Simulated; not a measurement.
# NiP, HSE06: a self-consistent calculation at fixed positions

Program: an electronic-structure code (development build), plane waves with its own PAW datasets. The cell is a known structure type with other elements put in, at an estimated volume. It was generated, and needn't be a real material.

## Input

Lengths are in Å, energies in eV and positions fractional. Keys for the starting density, mixing and convergence are left out.

```yaml
crystal:
  lattice:
    - [0.0, 2.424355, 2.424355]
    - [2.424355, 0.0, 2.424355]
    - [2.424355, 2.424355, 0.0]
  atoms:
    - { symbol: Ni, position: [0.0, 0.0, 0.0] }
    - { symbol: P, position: [0.5, 0.5, 0.5] }
kpoints:
  mp_grid: { grid: [4, 4, 4], shift: [0, 0, 0] }
magnetization:
  spin_polarized: false
scf:
  occupations: { method: gaussian, width: 0.0831 }
hamiltonian:
  pseudopotentials: { kind: paw }
  xc: hse06
basis:
  ecutwfc: 420
```

## Result

The hybrid ran on the mesh above. Its free energy and density were then corrected to a 6×6×6 mesh, by adding the change that a PBE run showed between the two meshes.

- Free energy: -6593.8757 eV per cell, -3296.9379 eV per atom (its zero depends on the PAW datasets)
- Valence electrons: 23
- k-points at the start of the run: 8
- Spin: not polarised

Electrons near each atom are the smooth valence density's integral over a sphere (radii in Å: Ni 1.38, P 1.39). The spheres may overlap, only waves up to 11 Å⁻¹ are summed, and the values aren't ionic charges.

| Atom | Electrons |
|---|---|
| Ni 1 | 17.76 |
| P 2 | 4.59 |

Long-wave Fourier components of the smooth valence density, as the integral over the cell of the density times exp(-iG·r), in electrons:

| h k l | d, Å | Re | Im |
|---|---|---|---|
| 0 0 1 | 2.799 | 11.7 | 0.00 |
| 0 1 0 | 2.799 | 11.7 | 0.00 |
| 1 0 0 | 2.799 | 11.7 | 0.00 |
| 1 1 1 | 2.799 | 11.7 | 0.00 |
| 0 1 1 | 2.424 | 13.0 | 0.00 |
| 1 0 1 | 2.424 | 13.0 | 0.00 |
| 1 1 0 | 2.424 | 13.0 | 0.00 |
| 0 1 -1 | 1.714 | 9.09 | 0.00 |
| 1 0 -1 | 1.714 | 9.09 | 0.00 |
| 1 1 2 | 1.714 | 9.09 | 0.00 |
| 1 2 1 | 1.714 | 9.09 | 0.00 |
| 1 -1 0 | 1.714 | 9.09 | 0.00 |
| 2 1 1 | 1.714 | 9.09 | 0.00 |
| 0 1 2 | 1.462 | 7.80 | 0.00 |

This state isn't known to be the ground state. Spin polarisation was switched off, and a magnetic state may lie much lower.
